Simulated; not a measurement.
# Cl4, RPBE: a self-consistent calculation at fixed positions

Program: an electronic-structure code (development build), plane waves with its own PAW datasets. The cell is a known structure type with other elements put in, at an estimated volume. It was generated, and needn't be a real material.

## Input

Lengths are in Å, energies in eV and positions fractional. Keys for the starting density, mixing and convergence are left out.

```yaml
crystal:
  lattice:
    - [0.0, 4.19226, 0.0]
    - [7.799662, -2.09613, 0.0]
    - [0.0, 0.0, -8.159934]
  atoms:
    - { symbol: Cl, position: [0.135, 0.0, 0.89] }
    - { symbol: Cl, position: [0.365, 0.0, 0.39] }
    - { symbol: Cl, position: [0.865, 0.0, 0.11] }
    - { symbol: Cl, position: [0.635, 0.0, 0.61] }
kpoints:
  mp_grid: { grid: [5, 3, 3], shift: [0.0, 0.0, 0.0] }
magnetization:
  spin_polarized: false
scf:
  occupations: { method: fermi_dirac, width: 0.0201 }
  lower_state_search: "off"
hamiltonian:
  pseudopotentials: { kind: paw }
  xc: rpbe
basis:
  ecutwfc: 420
```

## Result

- Free energy: -4333.0502 eV per cell, -1083.2626 eV per atom (its zero depends on the PAW datasets)
- Energy extrapolated to zero smearing: -4333.0502 eV per cell
- Valence electrons: 28
- k-points at the start of the run: 16
- Spin: not polarised

Electrons near each atom are the smooth valence density's integral over a sphere (radii in Å: Cl 1.28). The spheres may overlap, only waves up to 11 Å⁻¹ are summed, and the values aren't ionic charges.

| Atom | Electrons |
|---|---|
| Cl 1 | 6.09 |
| Cl 2 | 6.09 |
| Cl 3 | 6.09 |
| Cl 4 | 6.09 |

Long-wave Fourier components of the smooth valence density, as its integral over the cell times exp(-iG·r), in electrons:

| h k l | d, Å | Re | Im |
|---|---|---|---|
| 0 1 0 | 7.800 | 25.0 | 0.00 |
| 0 0 2 | 4.080 | 3.60 | 0.00 |
| 0 2 0 | 3.900 | 17.9 | 0.00 |
| 1 0 1 | 3.627 | 8.58 | 0.00 |
| 1 0 -1 | 3.627 | 8.58 | 0.00 |
| 1 -1 1 | 3.627 | 8.58 | 0.00 |
| 1 -1 -1 | 3.627 | 8.58 | 0.00 |
| 0 1 2 | 3.615 | 3.25 | 0.00 |
| 0 1 -2 | 3.615 | 3.25 | 0.00 |
| 1 1 1 | 3.030 | 6.92 | 0.00 |
| 1 1 -1 | 3.030 | 6.92 | 0.00 |
| 1 -2 1 | 3.030 | 6.92 | 0.00 |
| 1 -2 -1 | 3.030 | 6.92 | 0.00 |
| 1 0 2 | 2.874 | 9.57 | 0.00 |

This state isn't known to be the ground state.
